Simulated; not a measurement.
# O4Na2Mn2, PBE +U: a self-consistent calculation at fixed positions

Program: an electronic-structure code (development build), plane waves with its own PAW datasets. The cell is strained, with displaced atoms. It was generated, and needn't be a real material. It carries a charge of +2 e.

## Input

Lengths are in Å, energies in eV and positions fractional. Keys for the starting density, mixing and convergence are left out.

```yaml
crystal:
  lattice:
    - [2.925525, -0.003993, -0.014061]
    - [-0.008851, 6.499054, -0.009006]
    - [-0.023534, -0.006799, 4.915196]
  atoms:
    - { symbol: O, position: [0.281839, 0.179931, 0.742318] }
    - { symbol: O, position: [0.748336, 0.840815, 0.259404] }
    - { symbol: Na, position: [0.253701, 0.129079, 0.255815] }
    - { symbol: Na, position: [0.740283, 0.871925, 0.771441] }
    - { symbol: O, position: [0.265596, 0.601347, 0.733284] }
    - { symbol: O, position: [0.776119, 0.436046, 0.251028] }
    - { symbol: Mn, position: [0.258528, 0.623294, 0.270955] }
    - { symbol: Mn, position: [0.746733, 0.387112, 0.726438] }
kpoints:
  mp_grid: { grid: [6, 3, 4], shift: [0.0, 0.0, 0.5] }
magnetization:
  spin_polarized: true
scf:
  occupations: { method: methfessel_paxton, width: 0.0182 }
hamiltonian:
  pseudopotentials: { kind: paw }
  xc: pbe
  hubbard: { projectors: atomic, sites: [{ species: Mn, l: d, u_eff: 6.29 }] }
total_charge: 2
basis:
  ecutwfc: 420
```

## Result

- Free energy: -13051.6947 eV per cell, -1631.4618 eV per atom (its zero depends on the PAW datasets)
- Energy extrapolated to zero smearing: -13051.6946 eV per cell
- Valence electrons: 70
- k-points at the start of the run: 36
- Spin: collinear
- Total spin moment of the cell: about 6.0 μB

Electrons near each atom are the smooth valence density's integral over a sphere (radii in Å: O 0.95, Na 1.40, Mn 1.40). The spheres may overlap, only waves up to 11 Å⁻¹ are summed, and the values aren't ionic charges. The spin moments are the program's own, from other spheres that don't overlap.

| Atom | Electrons | Spin moment, μB |
|---|---|---|
| O 1 | 5.47 | -0.58 |
| O 2 | 5.44 | -0.64 |
| Na 3 | 8.31 | 0.00 |
| Na 4 | 8.36 | 0.00 |
| O 5 | 5.51 | -0.48 |
| O 6 | 5.57 | -0.42 |
| Mn 7 | 14.58 | 3.38 |
| Mn 8 | 14.36 | 3.51 |

Long-wave Fourier components of the smooth valence density, as the integral over the cell of the density times exp(-iG·r), in electrons:

| h k l | d, Å | Re | Im |
|---|---|---|---|
| 0 1 0 | 6.499 | -12.7 | 1.42 |
| 0 0 1 | 4.915 | -3.94 | -0.10 |
| 0 1 -1 | 3.925 | -5.68 | 1.08 |
| 0 1 1 | 3.915 | 11.8 | 0.15 |
| 0 2 0 | 3.249 | 0.90 | -0.57 |
| 1 0 0 | 2.925 | -1.93 | 0.06 |
| 0 2 -1 | 2.714 | 17.6 | 2.55 |
| 0 2 1 | 2.707 | -18.0 | 0.03 |
| 1 -1 0 | 2.670 | -1.02 | -0.16 |
| 1 1 0 | 2.665 | -0.04 | -0.57 |
| 1 0 -1 | 2.525 | 15.1 | 2.93 |
| 1 0 1 | 2.503 | -14.8 | -0.43 |
| 0 0 2 | 2.458 | -44.2 | 1.11 |
| 1 -1 -1 | 2.354 | -0.60 | 0.57 |

This state isn't known to be the ground state.
